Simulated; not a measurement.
# P2Si2Mo, PBEsol with spin-orbit coupling: a self-consistent calculation at fixed positions

Program: an electronic-structure code (development build), plane waves with its own PAW datasets. The cell is a known structure type with other elements put in, then strained and with its atoms displaced. It was generated, and needn't be a real material.

## Input

Lengths are in Å, energies in eV and positions fractional. Keys for the starting density, mixing and convergence are left out.

```yaml
crystal:
  lattice:
    - [0.010427, 3.888753, 0.000659]
    - [3.867701, 0.010427, -0.006094]
    - [1.946827, 1.94875, -4.951687]
  atoms:
    - { symbol: P, position: [0.796028, 0.285296, 0.5153] }
    - { symbol: P, position: [0.179112, 0.728855, 0.51036] }
    - { symbol: Si, position: [0.357682, 0.317938, 0.266277] }
    - { symbol: Si, position: [0.647118, 0.681957, 0.705687] }
    - { symbol: Mo, position: [0.986775, 0.052366, 0.973752] }
kpoints:
  mp_grid: { grid: [5, 5, 4], shift: [0.0, 0.5, 0.0] }
magnetization:
  noncollinear: true
  spin_orbit: true
scf:
  occupations: { method: methfessel_paxton, width: 0.0136 }
hamiltonian:
  pseudopotentials: { kind: paw_fr }
  xc: pbesol
basis:
  ecutwfc: 420
```

## Result

- Free energy: -7615.5123 eV per cell, -1523.1025 eV per atom (its zero depends on the PAW datasets)
- Energy extrapolated to zero smearing: -7615.5123 eV per cell
- Valence electrons: 32
- k-points at the start of the run: 51
- Spin: spinor wavefunctions, with every site's spin moment under 0.01 μB

Electrons near each atom are the smooth valence density's integral over a sphere (radii in Å: P 1.39, Si 1.40, Mo 1.40). The spheres may overlap, only waves up to 11 Å⁻¹ are summed, and the values aren't ionic charges.

| Atom | Electrons |
|---|---|
| P 1 | 5.40 |
| P 2 | 5.44 |
| Si 3 | 3.86 |
| Si 4 | 4.37 |
| Mo 5 | 12.30 |

Long-wave Fourier components of the smooth valence density, as its integral over the cell times exp(-iG·r), in electrons:

| h k l | d, Å | Re | Im |
|---|---|---|---|
| 0 0 1 | 4.949 | 3.05 | 2.30 |
| 1 0 0 | 3.620 | 8.86 | 0.98 |
| 1 0 1 | 3.619 | 4.74 | 2.11 |
| 0 1 1 | 3.606 | 7.19 | -1.90 |
| 0 1 0 | 3.599 | 6.39 | -2.93 |
| 1 1 1 | 2.750 | 6.01 | -0.35 |
| 1 -1 0 | 2.735 | 5.10 | 2.41 |
| 1 0 -1 | 2.516 | 6.44 | -0.81 |
| 1 0 2 | 2.515 | 7.58 | 2.59 |
| 0 1 2 | 2.514 | 6.61 | 0.30 |
| 0 1 -1 | 2.506 | 6.90 | -3.07 |
| 0 0 2 | 2.474 | 6.97 | 1.42 |
| 1 1 2 | 2.406 | 7.46 | 0.35 |
| 1 1 0 | 2.402 | 6.73 | -1.42 |

This state isn't known to be the ground state.
